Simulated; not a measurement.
# ISc, a composed functional: a self-consistent calculation at fixed positions

Program: an electronic-structure code (development build), plane waves with its own PAW datasets. The cell is a known structure type with other elements put in, at an estimated volume. It was generated, and needn't be a real material.

## Input

Lengths are in Å, energies in eV and positions fractional. Keys for the starting density, mixing and convergence are left out.

```yaml
crystal:
  lattice:
    - [4.021489, 0.0, 0.0]
    - [0.0, 4.021489, 0.0]
    - [0.0, 0.0, 4.021489]
  atoms:
    - { symbol: I, position: [0.5, 0.5, 0.5] }
    - { symbol: Sc, position: [0.0, 0.0, 0.0] }
kpoints:
  mp_grid: { grid: [3, 3, 3], shift: [0, 0, 0] }
magnetization:
  spin_polarized: false
scf:
  occupations: { method: fermi_dirac, width: 0.0609 }
hamiltonian:
  pseudopotentials: { kind: paw }
  xc: { preset: r2scan0, exx: 0.073 }
basis:
  ecutwfc: 500
```

## Result

The hybrid ran on the mesh above. Its free energy and density were then corrected to a 5×5×5 mesh, by adding the change that an r2SCAN run showed between the two meshes.

- Free energy: -9668.7511 eV per cell, -4834.3756 eV per atom (its zero depends on the PAW datasets)
- Valence electrons: 28
- k-points at the start of the run: 4
- Spin: not polarised

Electrons near each atom are the smooth valence density's integral over a sphere (radii in Å: I 1.40, Sc 1.40). The spheres may overlap, only waves up to 11 Å⁻¹ are summed, and the values aren't ionic charges.

| Atom | Electrons |
|---|---|
| I 1 | 15.07 |
| Sc 2 | 9.27 |

Long-wave Fourier components of the smooth valence density, as its integral over the cell times exp(-iG·r), in electrons:

| h k l | d, Å | Re | Im |
|---|---|---|---|
| 0 0 1 | 4.021 | -4.74 | 0.00 |
| 0 1 0 | 4.021 | -4.74 | 0.00 |
| 1 0 0 | 4.021 | -4.74 | 0.00 |
| 0 1 1 | 2.844 | 15.6 | 0.00 |
| 0 1 -1 | 2.844 | 15.6 | 0.00 |
| 1 0 1 | 2.844 | 15.6 | 0.00 |
| 1 0 -1 | 2.844 | 15.6 | 0.00 |
| 1 1 0 | 2.844 | 15.6 | 0.00 |
| 1 -1 0 | 2.844 | 15.6 | 0.00 |
| 1 1 1 | 2.322 | -2.86 | 0.00 |
| 1 1 -1 | 2.322 | -2.86 | 0.00 |
| 1 -1 1 | 2.322 | -2.86 | 0.00 |
| 1 -1 -1 | 2.322 | -2.86 | 0.00 |
| 0 0 2 | 2.011 | 10.8 | 0.00 |

This state isn't known to be the ground state.
